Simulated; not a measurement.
# Ga4Ni2S8, r2SCAN: a self-consistent calculation at fixed positions

Program: an electronic-structure code (development build), plane waves with its own PAW datasets. The cell is a known structure type with other elements put in, then strained and with its atoms displaced. It was generated, and needn't be a real material.

## Input

Lengths are in Å, energies in eV and positions fractional. Keys for the starting density, mixing and convergence are left out.

```yaml
crystal:
  lattice:
    - [-0.010863, 5.121492, 5.115346]
    - [5.080032, 0.013463, 5.091021]
    - [5.105121, 5.122255, -0.011626]
  atoms:
    - { symbol: Ga, position: [0.621774, 0.617112, 0.628335] }
    - { symbol: Ga, position: [0.125464, 0.630428, 0.622534] }
    - { symbol: Ga, position: [0.624646, 0.625818, 0.122045] }
    - { symbol: Ga, position: [0.624767, 0.1226, 0.633139] }
    - { symbol: Ni, position: [0.006134, 0.004929, 0.991402] }
    - { symbol: Ni, position: [0.255365, 0.254432, 0.25044] }
    - { symbol: S, position: [0.376692, 0.387562, 0.383663] }
    - { symbol: S, position: [0.403067, 0.866154, 0.867402] }
    - { symbol: S, position: [0.378907, 0.378448, 0.850926] }
    - { symbol: S, position: [0.865485, 0.393723, 0.864688] }
    - { symbol: S, position: [0.851525, 0.382785, 0.3775] }
    - { symbol: S, position: [0.866927, 0.86744, 0.867075] }
    - { symbol: S, position: [0.389158, 0.845959, 0.383178] }
    - { symbol: S, position: [0.865149, 0.859089, 0.406715] }
kpoints:
  mp_grid: { grid: [3, 3, 3], shift: [0.5, 0.0, 0.0] }
magnetization:
  spin_polarized: false
scf:
  occupations: { method: cold, width: 0.1151 }
  lower_state_search: "off"
hamiltonian:
  pseudopotentials: { kind: paw }
  xc: r2scan
basis:
  ecutwfc: 500
```

## Result

- Free energy: -34104.6494 eV per cell, -2436.0464 eV per atom (its zero depends on the PAW datasets)
- Energy extrapolated to zero smearing: -34104.6467 eV per cell
- Valence electrons: 136
- k-points at the start of the run: 14
- Spin: not polarised

Electrons near each atom are the smooth valence density's integral over a sphere (radii in Å: Ga 1.40, Ni 1.38, S 1.32). The spheres may overlap, only waves up to 11 Å⁻¹ are summed, and the values aren't ionic charges.

| Atom | Electrons |
|---|---|
| Ga 1 | 12.06 |
| Ga 2 | 12.08 |
| Ga 3 | 12.07 |
| Ga 4 | 12.06 |
| Ni 5 | 17.45 |
| Ni 6 | 17.45 |
| S 7 | 5.38 |
| S 8 | 5.40 |
| S 9 | 5.39 |
| S 10 | 5.38 |
| S 11 | 5.37 |
| S 12 | 5.38 |
| S 13 | 5.39 |
| S 14 | 5.35 |

Long-wave Fourier components of the smooth valence density, as the integral over the cell of the density times exp(-iG·r), in electrons:

| h k l | d, Å | Re | Im |
|---|---|---|---|
| 0 0 1 | 5.912 | -1.36 | 3.41 |
| 1 0 0 | 5.911 | -2.63 | 1.04 |
| 1 1 1 | 5.894 | -1.51 | -1.48 |
| 0 1 0 | 5.873 | -2.42 | 1.43 |
| 1 0 1 | 5.115 | -1.05 | 0.88 |
| 1 1 0 | 5.109 | 0.47 | -0.14 |
| 0 1 1 | 5.098 | 0.84 | 0.88 |
| 1 0 -1 | 3.621 | 29.4 | -0.61 |
| 2 1 1 | 3.619 | 29.4 | -2.48 |
| 1 1 2 | 3.616 | 29.5 | -1.65 |
| 0 1 -1 | 3.610 | 29.5 | -2.61 |
| 1 -1 0 | 3.606 | 29.5 | -0.04 |
| 1 2 1 | 3.596 | 29.3 | -3.01 |
| 2 1 0 | 3.088 | 27.7 | 25.2 |

This state isn't known to be the ground state. Spin polarisation was switched off, and a magnetic state may lie much lower.
